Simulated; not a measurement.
# Sb4Au4Na8, r2SCAN: a self-consistent calculation at fixed positions

Program: an electronic-structure code (development build), plane waves with its own PAW datasets. The cell is a slab in vacuum. It was generated, and needn't be a real material.

## Input

Lengths are in Å, energies in eV and positions fractional. Keys for the starting density, mixing and convergence are left out.

```yaml
crystal:
  lattice:
    - [5.969391, 0.0, 0.0]
    - [0.080684, 5.841189, 0.0]
    - [0.0, 0.0, 23.544777]
  atoms:
    - { symbol: Sb, position: [0.77816, 0.795091, 0.022138] }
    - { symbol: Sb, position: [0.013639, 0.824639, 0.27128] }
    - { symbol: Sb, position: [0.280222, 0.267519, 0.179107] }
    - { symbol: Sb, position: [0.511618, 0.275449, 0.431287] }
    - { symbol: Au, position: [0.59648, 0.015094, 0.097477] }
    - { symbol: Au, position: [0.850293, 0.089806, 0.356404] }
    - { symbol: Au, position: [0.576931, 0.471786, 0.089999] }
    - { symbol: Au, position: [0.767074, 0.484129, 0.345847] }
    - { symbol: Na, position: [0.089324, 0.761517, 0.135676] }
    - { symbol: Na, position: [0.349888, 0.76953, 0.389676] }
    - { symbol: Na, position: [0.075038, 0.236398, 0.075012] }
    - { symbol: Na, position: [0.285142, 0.31555, 0.293101] }
    - { symbol: Na, position: [0.803012, 0.257587, 0.213272] }
    - { symbol: Na, position: [0.087676, 0.348442, 0.466809] }
    - { symbol: Na, position: [0.469607, 0.785666, 0.233966] }
    - { symbol: Na, position: [0.781894, 0.786954, 0.488401] }
kpoints:
  mp_grid: { grid: [3, 3, 1], shift: [0.0, 0.5, 0.0] }
magnetization:
  spin_polarized: false
scf:
  occupations: { method: fermi_dirac, width: 0.0102 }
  lower_state_search: "off"
hamiltonian:
  pseudopotentials: { kind: paw }
  xc: r2scan
basis:
  ecutwfc: 500
```

## Result

- Free energy: -90562.3390 eV per cell, -5660.1462 eV per atom (its zero depends on the PAW datasets)
- Energy extrapolated to zero smearing: -90562.3375 eV per cell
- Valence electrons: 208
- k-points at the start of the run: 5
- Spin: not polarised

Electrons near each atom are the smooth valence density's integral over a sphere (radii in Å: Sb 1.40, Au 1.40, Na 1.40). The spheres may overlap, only waves up to 11 Å⁻¹ are summed, and the values aren't ionic charges.

| Atom | Electrons |
|---|---|
| Sb 1 | 13.14 |
| Sb 2 | 13.10 |
| Sb 3 | 13.21 |
| Sb 4 | 13.12 |
| Au 5 | 17.94 |
| Au 6 | 17.99 |
| Au 7 | 17.80 |
| Au 8 | 17.96 |
| Na 9 | 8.24 |
| Na 10 | 8.22 |
| Na 11 | 8.28 |
| Na 12 | 8.33 |
| Na 13 | 8.27 |
| Na 14 | 8.28 |
| Na 15 | 8.27 |
| Na 16 | 8.13 |

Long-wave Fourier components of the smooth valence density, as its integral over the cell times exp(-iG·r), in electrons:

| h k l | d, Å | Re | Im |
|---|---|---|---|
| 0 0 1 | 23.545 | 4.63 | -133 |
| 0 0 2 | 11.772 | 1.76 | -2.58 |
| 0 0 3 | 7.848 | 8.71 | -55.9 |
| 1 0 0 | 5.969 | -6.68 | 34.6 |
| 0 0 4 | 5.886 | -22.1 | -21.7 |
| 0 1 0 | 5.841 | 1.21 | -15.2 |
| 1 0 1 | 5.786 | -0.59 | 3.08 |
| 1 0 -1 | 5.786 | -25.2 | 0.70 |
| 0 1 1 | 5.669 | -6.66 | 9.91 |
| 0 1 -1 | 5.669 | 23.2 | 12.1 |
| 1 0 2 | 5.324 | -25.4 | 38.3 |
| 1 0 -2 | 5.324 | -1.27 | 4.14 |
| 0 1 2 | 5.232 | 1.03 | -1.38 |
| 0 1 -2 | 5.232 | -4.64 | 10.4 |

This state isn't known to be the ground state.
